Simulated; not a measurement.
# Cl8Pa2, a composed functional: a self-consistent calculation at fixed positions

Program: an electronic-structure code (development build), plane waves with its own PAW datasets. The cell is a known structure type with other elements put in, at an estimated volume. It was generated, and needn't be a real material.

## Input

Lengths are in Å, energies in eV and positions fractional. Keys for the starting density, mixing and convergence are left out.

```yaml
crystal:
  lattice:
    - [-4.18588, 4.18588, 3.774597]
    - [4.18588, -4.18588, 3.774597]
    - [4.18588, 4.18588, -3.774597]
  atoms:
    - { symbol: Cl, position: [0.361, 0.804, 0.557] }
    - { symbol: Cl, position: [0.804, 0.747, 0.443] }
    - { symbol: Cl, position: [0.747, 0.804, 0.943] }
    - { symbol: Cl, position: [0.804, 0.361, 0.057] }
    - { symbol: Cl, position: [0.639, 0.196, 0.443] }
    - { symbol: Cl, position: [0.196, 0.639, 0.943] }
    - { symbol: Cl, position: [0.253, 0.196, 0.057] }
    - { symbol: Cl, position: [0.196, 0.253, 0.557] }
    - { symbol: Pa, position: [0.125, 0.875, 0.25] }
    - { symbol: Pa, position: [0.875, 0.125, 0.75] }
kpoints:
  mp_grid: { grid: [2, 2, 2], shift: [0, 0, 0] }
magnetization:
  spin_polarized: false
scf:
  occupations: { method: fermi_dirac }
hamiltonian:
  pseudopotentials: { kind: paw }
  xc:
    exchange: pbe
    correlation: pbe
    exx: { coeff: 0.146, omega: 0.305 }
basis:
  ecutwfc: 420
```

## Result

The hybrid ran on the mesh above. Its free energy and density were then corrected to a 3×3×3 mesh, by adding the change that a PBE run showed between the two meshes.

- Free energy: -35953.9541 eV per cell, -3595.3954 eV per atom (its zero depends on the PAW datasets)
- Valence electrons: 82
- k-points at the start of the run: 4
- Spin: not polarised

Electrons near each atom are the smooth valence density's integral over a sphere (radii in Å: Cl 1.28, Pa 1.40). The spheres may overlap, only waves up to 11 Å⁻¹ are summed, and the values aren't ionic charges.

| Atom | Electrons |
|---|---|
| Cl 1 | 6.28 |
| Cl 2 | 6.28 |
| Cl 3 | 6.28 |
| Cl 4 | 6.28 |
| Cl 5 | 6.28 |
| Cl 6 | 6.28 |
| Cl 7 | 6.28 |
| Cl 8 | 6.28 |
| Pa 9 | 9.62 |
| Pa 10 | 9.62 |

Long-wave Fourier components of the smooth valence density, as its integral over the cell times exp(-iG·r), in electrons:

| h k l | d, Å | Re | Im |
|---|---|---|---|
| 0 1 0 | 5.606 | 13.0 | 0.00 |
| 0 1 -1 | 5.606 | -13.0 | 0.00 |
| 1 0 0 | 5.606 | 13.0 | 0.00 |
| 1 0 -1 | 5.606 | 13.0 | 0.00 |
| 1 -1 1 | 4.186 | -19.1 | 0.00 |
| 1 -1 -1 | 4.186 | 19.1 | 0.00 |
| 0 1 1 | 3.354 | -1.54 | 0.00 |
| 0 1 -2 | 3.354 | 1.54 | 0.00 |
| 1 0 1 | 3.354 | 1.54 | 0.00 |
| 1 0 -2 | 3.354 | 1.54 | 0.00 |
| 1 -2 0 | 3.354 | 1.54 | 0.00 |
| 1 -2 1 | 3.354 | 1.54 | 0.00 |
| 2 -1 0 | 3.354 | 1.54 | 0.00 |
| 2 -1 -1 | 3.354 | -1.54 | 0.00 |

This state isn't known to be the ground state.
